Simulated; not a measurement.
# B2Sn5I6, a composed functional: a self-consistent calculation at fixed positions

Program: an electronic-structure code (development build), plane waves with its own PAW datasets. The cell is a known structure type with other elements put in, at an estimated volume. It was generated, and needn't be a real material.

## Input

Lengths are in Å, energies in eV and positions fractional. Keys for the starting density, mixing and convergence are left out.

```yaml
crystal:
  lattice:
    - [3.978275, 6.890569, 0.0]
    - [-3.978275, 6.890569, 0.0]
    - [0.0, 0.0, 6.772059]
  atoms:
    - { symbol: B, position: [0.0, 0.0, 0.5] }
    - { symbol: Sn, position: [0.0, 0.5982, 0.0] }
    - { symbol: Sn, position: [0.5982, 0.4018, 0.0] }
    - { symbol: Sn, position: [0.4018, 0.0, 0.0] }
    - { symbol: B, position: [0.0, 0.0, 0.0] }
    - { symbol: Sn, position: [0.3333, 0.3334, 0.5] }
    - { symbol: Sn, position: [0.6667, 0.6666, 0.5] }
    - { symbol: I, position: [0.2551, 0.7449, 0.2542] }
    - { symbol: I, position: [0.7449, 0.0, 0.7458] }
    - { symbol: I, position: [0.0, 0.2551, 0.2542] }
    - { symbol: I, position: [0.2551, 0.7449, 0.7458] }
    - { symbol: I, position: [0.7449, 0.0, 0.2542] }
    - { symbol: I, position: [0.0, 0.2551, 0.7458] }
kpoints:
  mp_grid: { grid: [3, 3, 3], shift: [0.0, 0.0, 0.0] }
magnetization:
  spin_polarized: false
scf:
  occupations: { method: fermi_dirac, width: 0.0331 }
  lower_state_search: "off"
hamiltonian:
  pseudopotentials: { kind: paw }
  xc: { exchange: { rpbe: 0.46, slater: 0.54 }, correlation: lyp }
basis:
  ecutwfc: 420
```

## Result

- Free energy: -74239.8007 eV per cell, -5710.7539 eV per atom (its zero depends on the PAW datasets)
- Energy extrapolated to zero smearing: -74239.7870 eV per cell
- Valence electrons: 178
- k-points at the start of the run: 8
- Spin: not polarised

Electrons near each atom are the smooth valence density's integral over a sphere (radii in Å: B 1.15, Sn 1.40, I 1.40). The spheres may overlap, only waves up to 11 Å⁻¹ are summed, and the values aren't ionic charges.

| Atom | Electrons |
|---|---|
| B 1 | 2.33 |
| Sn 2 | 12.05 |
| Sn 3 | 12.05 |
| Sn 4 | 12.05 |
| B 5 | 2.32 |
| Sn 6 | 11.97 |
| Sn 7 | 11.97 |
| I 8 | 15.10 |
| I 9 | 15.10 |
| I 10 | 15.10 |
| I 11 | 15.10 |
| I 12 | 15.10 |
| I 13 | 15.10 |

Long-wave Fourier components of the smooth valence density, as its integral over the cell times exp(-iG·r), in electrons:

| h k l | d, Å | Re | Im |
|---|---|---|---|
| 0 1 0 | 6.891 | 13.3 | 0.00 |
| 1 0 0 | 6.891 | 13.3 | 0.00 |
| 1 1 0 | 6.891 | 13.3 | 0.00 |
| 0 0 1 | 6.772 | 9.95 | 0.00 |
| 0 1 1 | 4.830 | 3.31 | 0.00 |
| 0 1 -1 | 4.830 | 3.31 | 0.00 |
| 1 0 1 | 4.830 | 3.29 | 0.00 |
| 1 0 -1 | 4.830 | 3.29 | 0.00 |
| 1 1 1 | 4.830 | 3.29 | 0.00 |
| 1 1 -1 | 4.830 | 3.29 | 0.00 |
| 1 -1 0 | 3.978 | -15.6 | 30.1 |
| 1 2 0 | 3.978 | -15.6 | 30.1 |
| 2 1 0 | 3.978 | -15.6 | -30.1 |
| 0 2 0 | 3.445 | -13.3 | 0.00 |

This state isn't known to be the ground state.
